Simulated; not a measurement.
# Se4Os2, HSE06: a self-consistent calculation at fixed positions

Program: an electronic-structure code (development build), plane waves with its own PAW datasets. The cell is a known structure type with other elements put in, then strained and with its atoms displaced. It was generated, and needn't be a real material.

## Input

Lengths are in Å, energies in eV and positions fractional. Keys for the starting density, mixing and convergence are left out.

```yaml
crystal:
  lattice:
    - [3.80197, -0.043223, 0.024614]
    - [-0.043223, 3.829846, -0.039084]
    - [0.050292, -0.079857, 7.831546]
  atoms:
    - { symbol: Se, position: [0.00443, 0.97422, 0.008597] }
    - { symbol: Se, position: [0.49887, 0.509021, 0.001287] }
    - { symbol: Se, position: [0.482675, 0.999172, 0.615792] }
    - { symbol: Se, position: [0.005247, 0.509264, 0.374852] }
    - { symbol: Os, position: [0.523423, 0.009302, 0.268048], spin: 2.0 }
    - { symbol: Os, position: [0.983607, 0.506243, 0.726065], spin: -2.0 }
kpoints:
  mp_grid: { grid: [5, 5, 3], shift: [0, 0, 0] }
magnetization:
  spin_polarized: true
scf:
  occupations: { method: gaussian, width: 0.0113 }
hamiltonian:
  pseudopotentials: { kind: paw }
  xc: hse06
basis:
  ecutwfc: 420
```

## Result

- Free energy: -44647.4108 eV per cell, -7441.2351 eV per atom (its zero depends on the PAW datasets)
- Energy extrapolated to zero smearing: -44647.4108 eV per cell
- Valence electrons: 96
- k-points at the start of the run: 38
- Spin: collinear
- Total spin moment of the cell: about -0.3 μB

Electrons near each atom are the smooth valence density's integral over a sphere (radii in Å: Se 1.40, Os 1.40). The spheres may overlap, only waves up to 11 Å⁻¹ are summed, and the values aren't ionic charges. The spin moments are the program's own, from other spheres that don't overlap.

| Atom | Electrons | Spin moment, μB |
|---|---|---|
| Se 1 | 15.02 | -0.01 |
| Se 2 | 15.01 | 0.00 |
| Se 3 | 14.88 | 0.04 |
| Se 4 | 14.88 | 0.01 |
| Os 5 | 14.54 | 0.69 |
| Os 6 | 14.46 | -1.02 |

Long-wave Fourier components of the smooth valence density, as its integral over the cell times exp(-iG·r), in electrons:

| h k l | d, Å | Re | Im |
|---|---|---|---|
| 0 0 1 | 7.830 | 4.21 | -1.63 |
| 0 0 2 | 3.915 | 4.39 | -2.26 |
| 0 1 0 | 3.829 | -0.11 | 3.23 |
| 1 0 0 | 3.801 | 0.10 | 0.62 |
| 0 1 -1 | 3.467 | 0.21 | 6.89 |
| 1 0 1 | 3.436 | 1.05 | 4.13 |
| 0 1 1 | 3.412 | -0.71 | -2.75 |
| 1 0 -1 | 3.403 | -1.00 | -3.10 |
| 0 1 -2 | 2.765 | 1.00 | 19.4 |
| 1 0 2 | 2.744 | -1.95 | 12.6 |
| 1 -1 0 | 2.728 | -16.2 | -2.99 |
| 1 0 -2 | 2.710 | -0.31 | -17.4 |
| 0 1 2 | 2.710 | 0.71 | -14.5 |
| 1 1 0 | 2.668 | -15.6 | 1.76 |

This state isn't known to be the ground state.
